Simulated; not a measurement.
# Cu4S8Sm4, r2SCAN: a self-consistent calculation at fixed positions

Program: an electronic-structure code (development build), plane waves with its own PAW datasets. The cell is a slab in vacuum. It was generated, and needn't be a real material.

## Input

Lengths are in Å, energies in eV and positions fractional. Keys for the starting density, mixing and convergence are left out.

```yaml
crystal:
  lattice:
    - [6.667105, 0.0, 0.0]
    - [0.134985, 7.433779, 0.0]
    - [0.0, 0.0, 15.213783]
  atoms:
    - { symbol: Cu, position: [0.392849, 0.136713, 0.036622] }
    - { symbol: Cu, position: [0.51614, 0.686468, 0.318406] }
    - { symbol: Cu, position: [0.570866, 0.842962, 0.087376] }
    - { symbol: Cu, position: [0.331785, 0.358707, 0.257815] }
    - { symbol: S, position: [0.354377, 0.62066, 0.158942] }
    - { symbol: S, position: [0.526421, 0.137053, 0.196501] }
    - { symbol: S, position: [0.463232, 0.392045, 0.419762] }
    - { symbol: S, position: [0.332171, 0.918168, 0.395347] }
    - { symbol: S, position: [0.07391, 0.240817, 0.053789] }
    - { symbol: S, position: [0.851984, 0.74676, 0.281768] }
    - { symbol: S, position: [0.91468, 0.774084, 0.053884] }
    - { symbol: S, position: [0.008781, 0.270029, 0.287687] }
    - { symbol: Sm, position: [0.710923, 0.06412, 0.375132] }
    - { symbol: Sm, position: [0.078961, 0.585857, 0.426161] }
    - { symbol: Sm, position: [0.137119, 0.959069, 0.198319] }
    - { symbol: Sm, position: [0.771422, 0.473488, 0.151076] }
kpoints:
  mp_grid: { grid: [3, 3, 1], shift: [0.0, 0.0, 0.0] }
magnetization:
  spin_polarized: false
scf:
  occupations: { method: fermi_dirac }
  lower_state_search: standard
hamiltonian:
  pseudopotentials: { kind: paw }
  xc: r2scan
basis:
  ecutwfc: 500
```

## Result

- Free energy: -66799.4078 eV per cell, -4174.9630 eV per atom (its zero depends on the PAW datasets)
- Energy extrapolated to zero smearing: -66798.9557 eV per cell
- Valence electrons: 188
- k-points at the start of the run: 5
- Spin: not polarised

Electrons near each atom are the smooth valence density's integral over a sphere (radii in Å: Cu 1.40, S 1.32, Sm 1.40). The spheres may overlap, only waves up to 11 Å⁻¹ are summed, and the values aren't ionic charges.

| Atom | Electrons |
|---|---|
| Cu 1 | 18.24 |
| Cu 2 | 18.37 |
| Cu 3 | 18.28 |
| Cu 4 | 18.52 |
| S 5 | 5.27 |
| S 6 | 5.33 |
| S 7 | 5.21 |
| S 8 | 5.27 |
| S 9 | 5.18 |
| S 10 | 5.42 |
| S 11 | 5.18 |
| S 12 | 5.39 |
| Sm 13 | 13.60 |
| Sm 14 | 13.56 |
| Sm 15 | 13.54 |
| Sm 16 | 13.51 |

Long-wave Fourier components of the smooth valence density, as the integral over the cell of the density times exp(-iG·r), in electrons:

| h k l | d, Å | Re | Im |
|---|---|---|---|
| 0 0 1 | 15.214 | 18.8 | -127 |
| 0 0 2 | 7.607 | -16.4 | -5.43 |
| 0 1 0 | 7.434 | 4.42 | 5.85 |
| 0 1 1 | 6.679 | 27.3 | -3.42 |
| 0 1 -1 | 6.679 | 15.4 | -11.6 |
| 1 0 0 | 6.666 | -35.8 | -12.3 |
| 1 0 1 | 6.106 | -20.3 | 23.0 |
| 1 0 -1 | 6.106 | -6.43 | -24.7 |
| 0 1 2 | 5.317 | 14.1 | -11.2 |
| 0 1 -2 | 5.317 | 19.7 | 11.3 |
| 0 0 3 | 5.071 | 19.2 | -31.5 |
| 1 0 2 | 5.013 | 2.67 | 6.40 |
| 1 0 -2 | 5.013 | -0.19 | 0.72 |
| 1 1 0 | 5.008 | -29.5 | -1.05 |

This state isn't known to be the ground state. Spin polarisation was switched off, and a magnetic state may lie much lower.
